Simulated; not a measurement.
# Si2Au2Pr, r2SCAN: a self-consistent calculation at fixed positions

Program: an electronic-structure code (development build), plane waves with its own PAW datasets. The cell is a known structure type with other elements put in, at an estimated volume. It was generated, and needn't be a real material.

## Input

Lengths are in Å, energies in eV and positions fractional. Keys for the starting density, mixing and convergence are left out.

```yaml
crystal:
  lattice:
    - [0.0, 4.276941, 0.0]
    - [4.276941, 0.0, 0.0]
    - [2.138471, 2.138471, -5.151747]
  atoms:
    - { symbol: Si, position: [0.375, 0.375, 0.25] }
    - { symbol: Si, position: [0.625, 0.625, 0.75] }
    - { symbol: Au, position: [0.75, 0.25, 0.5] }
    - { symbol: Au, position: [0.25, 0.75, 0.5] }
    - { symbol: Pr, position: [0.0, 0.0, 0.0] }
kpoints:
  mp_grid: { grid: [5, 5, 4], shift: [0.0, 0.0, 0.0] }
magnetization:
  spin_polarized: false
scf:
  occupations: { method: methfessel_paxton, width: 0.0679 }
  lower_state_search: standard
hamiltonian:
  pseudopotentials: { kind: paw }
  xc: r2scan
basis:
  ecutwfc: 500
```

## Result

- Free energy: -34555.2951 eV per cell, -6911.0590 eV per atom (its zero depends on the PAW datasets)
- Energy extrapolated to zero smearing: -34555.2937 eV per cell
- Valence electrons: 59
- k-points at the start of the run: 33
- Spin: not polarised

Electrons near each atom are the smooth valence density's integral over a sphere (radii in Å: Si 1.40, Au 1.40, Pr 1.40). The spheres may overlap, only waves up to 11 Å⁻¹ are summed, and the values aren't ionic charges.

| Atom | Electrons |
|---|---|
| Si 1 | 3.59 |
| Si 2 | 3.59 |
| Au 3 | 18.16 |
| Au 4 | 18.16 |
| Pr 5 | 10.36 |

Long-wave Fourier components of the smooth valence density, as its integral over the cell times exp(-iG·r), in electrons:

| h k l | d, Å | Re | Im |
|---|---|---|---|
| 0 0 1 | 5.152 | -22.5 | 0.00 |
| 0 1 1 | 3.950 | 4.93 | 0.00 |
| 1 0 1 | 3.950 | 4.93 | 0.00 |
| 0 1 0 | 3.950 | 4.93 | 0.00 |
| 1 0 0 | 3.950 | 4.93 | 0.00 |
| 1 -1 0 | 3.024 | -15.9 | 0.00 |
| 1 1 1 | 3.024 | -15.9 | 0.00 |
| 0 1 2 | 2.678 | 5.61 | 0.00 |
| 0 1 -1 | 2.678 | 5.61 | 0.00 |
| 1 0 2 | 2.678 | 5.61 | 0.00 |
| 1 0 -1 | 2.678 | 5.61 | 0.00 |
| 1 -1 1 | 2.608 | 24.8 | 0.00 |
| 1 1 0 | 2.608 | 24.8 | 0.00 |
| 1 1 2 | 2.608 | 24.8 | 0.00 |

This state isn't known to be the ground state.
